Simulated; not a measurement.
# RbBH4, PBE: a self-consistent calculation at fixed positions

Program: an electronic-structure code (development build), plane waves with its own PAW datasets. The cell is strained, with displaced atoms. It was generated, and needn't be a real material.

## Input

Lengths are in Å, energies in eV and positions fractional. Keys for the starting density, mixing and convergence are left out.

```yaml
crystal:
  lattice:
    - [2.66943, 2.575986, 0.005736]
    - [2.698769, -2.606659, -0.00074]
    - [-0.003639, -0.004932, -3.939428]
  atoms:
    - { symbol: Rb, position: [0.006409, 0.995886, 0.99116] }
    - { symbol: B, position: [0.483065, 0.506833, 0.504116] }
    - { symbol: H, position: [0.486749, 0.254611, 0.676269] }
    - { symbol: H, position: [0.505509, 0.761995, 0.677021] }
    - { symbol: H, position: [0.259195, 0.48954, 0.356112] }
    - { symbol: H, position: [0.713373, 0.497614, 0.314866] }
kpoints:
  mp_grid: { grid: [5, 5, 5], shift: [0.5, 0.0, 0.0] }
magnetization:
  spin_polarized: false
scf:
  occupations: { method: fermi_dirac }
  lower_state_search: "off"
hamiltonian:
  pseudopotentials: { kind: paw }
  xc: pbe
basis:
  ecutwfc: 420
```

## Result

- Free energy: -3487.2665 eV per cell, -581.2111 eV per atom (its zero depends on the PAW datasets)
- Energy extrapolated to zero smearing: -3487.2665 eV per cell
- Valence electrons: 16
- k-points at the start of the run: 63
- Spin: not polarised

Electrons near each atom are the smooth valence density's integral over a sphere (radii in Å: Rb 1.40, B 1.15, H 0.66). The spheres may overlap, only waves up to 11 Å⁻¹ are summed, and the values aren't ionic charges.

| Atom | Electrons |
|---|---|
| Rb 1 | 7.54 |
| B 2 | 4.09 |
| H 3 | 0.84 |
| H 4 | 0.83 |
| H 5 | 0.97 |
| H 6 | 0.86 |

Long-wave Fourier components of the smooth valence density, as its integral over the cell times exp(-iG·r), in electrons:

| h k l | d, Å | Re | Im |
|---|---|---|---|
| 0 0 1 | 3.939 | 1.84 | 0.43 |
| 0 1 0 | 3.750 | 1.69 | 0.15 |
| 1 0 0 | 3.707 | 1.43 | -0.48 |
| 0 1 1 | 2.717 | 5.55 | 1.44 |
| 0 1 -1 | 2.715 | 5.63 | -1.29 |
| 1 0 -1 | 2.704 | 5.42 | 1.05 |
| 1 0 1 | 2.696 | 5.62 | -0.70 |
| 1 1 0 | 2.684 | 4.93 | 0.08 |
| 1 -1 0 | 2.591 | 4.81 | -0.02 |
| 1 1 -1 | 2.220 | 1.72 | -0.20 |
| 1 1 1 | 2.216 | 1.64 | -0.28 |
| 1 -1 -1 | 2.167 | 1.55 | -0.42 |
| 1 -1 1 | 2.162 | 1.46 | -0.38 |
| 0 0 2 | 1.970 | 1.32 | 0.26 |

This state isn't known to be the ground state.
